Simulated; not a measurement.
# Sr2NiTaO6N, PBE: a self-consistent calculation at fixed positions

Program: an electronic-structure code (development build), plane waves with its own PAW datasets. The cell is a crystal's, with a point defect. It was generated, and needn't be a real material.

## Input

Lengths are in Å, energies in eV and positions fractional. Keys for the starting density, mixing and convergence are left out.

```yaml
crystal:
  lattice:
    - [0.042425, 5.67918, -0.020178]
    - [5.570409, 0.042425, -0.052394]
    - [2.843512, 2.875089, -4.034416]
  atoms:
    - { symbol: Sr, position: [0.74091, 0.242999, 0.502382] }
    - { symbol: Sr, position: [0.248039, 0.742432, 0.505084] }
    - { symbol: Ni, position: [0.002551, 0.006447, 0.016401] }
    - { symbol: Ta, position: [0.534973, 0.50998, 0.982151] }
    - { symbol: O, position: [0.240435, 0.256754, 0.491159] }
    - { symbol: O, position: [0.755488, 0.754565, 0.496046] }
    - { symbol: O, position: [0.244255, 0.271773, 0.997817] }
    - { symbol: O, position: [0.254048, 0.763922, 0.009868] }
    - { symbol: O, position: [0.773468, 0.740771, 0.985819] }
    - { symbol: O, position: [0.730237, 0.230218, 0.999933] }
    - { symbol: "N", position: [0.010641, 0.007775, 0.720832] }
kpoints:
  mp_grid: { grid: [4, 4, 5], shift: [0.0, 0.0, 0.5] }
magnetization:
  spin_polarized: false
scf:
  occupations: { method: fermi_dirac }
  lower_state_search: "off"
hamiltonian:
  pseudopotentials: { kind: paw }
  xc: pbe
basis:
  ecutwfc: 420
```

## Result

- Free energy: -26648.7768 eV per cell, -2422.6161 eV per atom (its zero depends on the PAW datasets)
- Energy extrapolated to zero smearing: -26648.6510 eV per cell
- Valence electrons: 92
- k-points at the start of the run: 42
- Spin: not polarised

Electrons near each atom are the smooth valence density's integral over a sphere (radii in Å: Sr 1.40, Ni 1.38, Ta 1.40, O 0.95, N 1.02). The spheres may overlap, only waves up to 11 Å⁻¹ are summed, and the values aren't ionic charges.

| Atom | Electrons |
|---|---|
| Sr 1 | 8.10 |
| Sr 2 | 8.11 |
| Ni 3 | 18.95 |
| Ta 4 | 12.13 |
| O 5 | 5.97 |
| O 6 | 5.75 |
| O 7 | 5.70 |
| O 8 | 5.68 |
| O 9 | 5.95 |
| O 10 | 5.77 |
| N 11 | 5.88 |

Long-wave Fourier components of the smooth valence density, as its integral over the cell times exp(-iG·r), in electrons:

| h k l | d, Å | Re | Im |
|---|---|---|---|
| 1 0 1 | 4.645 | 4.96 | 2.87 |
| 1 0 0 | 4.615 | 11.1 | 1.30 |
| 0 1 1 | 4.610 | 5.48 | 1.15 |
| 0 1 0 | 4.530 | 10.5 | -0.18 |
| 1 1 1 | 4.006 | 20.6 | 0.37 |
| 0 0 1 | 3.998 | 20.7 | 3.35 |
| 1 -1 0 | 3.947 | 24.8 | -0.84 |
| 1 1 2 | 2.856 | 15.8 | -4.79 |
| 2 0 1 | 2.839 | 18.6 | 0.22 |
| 1 -1 -1 | 2.820 | 17.9 | -4.05 |
| 1 1 0 | 2.804 | 21.9 | -0.48 |
| 1 -1 1 | 2.797 | 18.2 | 1.01 |
| 0 2 1 | 2.785 | 18.7 | 1.10 |
| 2 1 2 | 2.436 | 0.59 | -2.68 |

This state isn't known to be the ground state.
